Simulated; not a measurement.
# HoSe, r2SCAN: a self-consistent calculation at fixed positions

Program: an electronic-structure code (development build), plane waves with its own PAW datasets. The cell is a known structure type with other elements put in, then strained and with its atoms displaced. It was generated, and needn't be a real material.

## Input

Lengths are in Å, energies in eV and positions fractional. Keys for the starting density, mixing and convergence are left out.

```yaml
crystal:
  lattice:
    - [0.061105, 3.065503, 3.034853]
    - [3.145718, 0.087504, 3.008454]
    - [3.1868, 3.080186, 0.046422]
  atoms:
    - { symbol: Ho, position: [0.00927, 0.017996, 0.984945], spin: 4.0 }
    - { symbol: Se, position: [0.469578, 0.508219, 0.507159] }
kpoints:
  mp_grid: { grid: [5, 5, 5], shift: [0.5, 0.5, 0.0] }
magnetization:
  spin_polarized: true
scf:
  occupations: { method: fermi_dirac }
hamiltonian:
  pseudopotentials: { kind: paw }
  xc: r2scan
basis:
  ecutwfc: 500
```

## Result

- Free energy: -16814.3780 eV per cell, -8407.1890 eV per atom (its zero depends on the PAW datasets)
- Energy extrapolated to zero smearing: -16814.3413 eV per cell
- Valence electrons: 37
- k-points at the start of the run: 63
- Spin: collinear
- Total spin moment of the cell: about 3.3 μB

Electrons near each atom are the smooth valence density's integral over a sphere (radii in Å: Ho 1.40, Se 1.40). The spheres may overlap, only waves up to 11 Å⁻¹ are summed, and the values aren't ionic charges. The spin moments are the program's own, from other spheres that don't overlap.

| Atom | Electrons | Spin moment, μB |
|---|---|---|
| Ho 1 | 18.85 | 3.29 |
| Se 2 | 15.16 | -0.02 |

Long-wave Fourier components of the smooth valence density, as its integral over the cell times exp(-iG·r), in electrons:

| h k l | d, Å | Re | Im |
|---|---|---|---|
| 1 1 1 | 3.600 | 2.94 | -2.32 |
| 0 0 1 | 3.526 | 2.85 | 1.97 |
| 1 0 0 | 3.507 | 3.10 | -3.17 |
| 0 1 0 | 3.465 | 2.81 | -1.06 |
| 0 1 1 | 3.134 | 25.2 | -1.35 |
| 1 0 1 | 3.027 | 24.6 | 2.10 |
| 1 1 0 | 2.998 | 24.2 | -0.79 |
| 1 1 2 | 2.214 | 19.2 | 0.61 |
| 1 2 1 | 2.173 | 18.6 | -1.60 |
| 1 0 -1 | 2.160 | 18.3 | 0.38 |
| 2 1 1 | 2.156 | 18.2 | 0.97 |
| 1 -1 0 | 2.142 | 18.3 | 2.56 |
| 0 1 -1 | 2.105 | 18.0 | -2.12 |
| 1 2 2 | 1.901 | 1.58 | -0.85 |

This state isn't known to be the ground state. An open f shell has many self-consistent states, and a run often ends in a higher one.
